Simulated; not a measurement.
# Ru4Ge4Al2Pd, a composed functional: a self-consistent calculation at fixed positions

Program: an electronic-structure code (development build), plane waves with its own PAW datasets. The cell is a crystal's, with a point defect. It was generated, and needn't be a real material.

## Input

Lengths are in Å, energies in eV and positions fractional. Keys for the starting density, mixing and convergence are left out.

```yaml
crystal:
  lattice:
    - [-2.10268, 2.127524, 4.927437]
    - [4.215023, 0.032109, -0.009652]
    - [2.166898, 6.398655, -4.906737]
  atoms:
    - { symbol: Ru, position: [0.130375, 0.240311, 0.623678] }
    - { symbol: Ru, position: [0.62115, 0.243348, 0.121302] }
    - { symbol: Ru, position: [0.372356, 0.750368, 0.878436] }
    - { symbol: Ru, position: [0.874349, 0.751024, 0.371141] }
    - { symbol: Ge, position: [0.06749, 0.379617, 0.313879] }
    - { symbol: Ge, position: [0.561612, 0.373069, 0.812868] }
    - { symbol: Ge, position: [0.428954, 0.621018, 0.191789] }
    - { symbol: Ge, position: [0.926078, 0.617272, 0.689265] }
    - { symbol: Al, position: [0.000754, 0.998256, 0.991945] }
    - { symbol: Al, position: [0.505072, 0.999868, 0.504028] }
    - { symbol: Pd, position: [0.725459, 0.121498, 0.728436] }
kpoints:
  mp_grid: { grid: [4, 5, 3], shift: [0.5, 0.0, 0.5] }
magnetization:
  spin_polarized: false
scf:
  occupations: { method: fermi_dirac }
  lower_state_search: "off"
hamiltonian:
  pseudopotentials: { kind: paw }
  xc:
    exchange: { pbe: { weight: 1.0, kappa: 0.6, mu: 0.277 } }
    correlation: { pbe: { weight: 1.0, beta: 0.0374 } }
basis:
  ecutwfc: 420
```

## Result

- Free energy: -49103.8339 eV per cell, -4463.9849 eV per atom (its zero depends on the PAW datasets)
- Energy extrapolated to zero smearing: -49103.7203 eV per cell
- Valence electrons: 144
- k-points at the start of the run: 30
- Spin: not polarised

Electrons near each atom are the smooth valence density's integral over a sphere (radii in Å: Ru 1.40, Ge 1.40, Al 1.40, Pd 1.40). The spheres may overlap, only waves up to 11 Å⁻¹ are summed, and the values aren't ionic charges.

| Atom | Electrons |
|---|---|
| Ru 1 | 15.41 |
| Ru 2 | 15.30 |
| Ru 3 | 15.44 |
| Ru 4 | 15.30 |
| Ge 5 | 13.44 |
| Ge 6 | 14.28 |
| Ge 7 | 13.41 |
| Ge 8 | 14.27 |
| Al 9 | 1.89 |
| Al 10 | 2.60 |
| Pd 11 | 18.81 |

Long-wave Fourier components of the smooth valence density, as its integral over the cell times exp(-iG·r), in electrons:

| h k l | d, Å | Re | Im |
|---|---|---|---|
| 0 0 1 | 7.808 | -1.90 | 16.4 |
| 1 0 0 | 5.210 | -3.08 | 14.4 |
| 1 0 -1 | 4.917 | -32.2 | 0.57 |
| 1 0 1 | 3.918 | -43.2 | -4.42 |
| 0 0 2 | 3.904 | -42.1 | -2.91 |
| 1 -1 -1 | 3.880 | -21.9 | 8.95 |
| 0 1 0 | 3.867 | -18.4 | -9.91 |
| 0 1 1 | 3.731 | 9.08 | 11.4 |
| 1 -1 0 | 3.693 | -10.2 | 7.43 |
| 1 0 -2 | 3.565 | -2.22 | -13.8 |
| 1 -1 -2 | 3.291 | 7.37 | -9.24 |
| 0 1 -1 | 3.250 | -10.5 | -7.90 |
| 0 1 2 | 3.020 | -9.49 | 3.55 |
| 1 -1 1 | 2.975 | -4.71 | -9.74 |

This state isn't known to be the ground state.
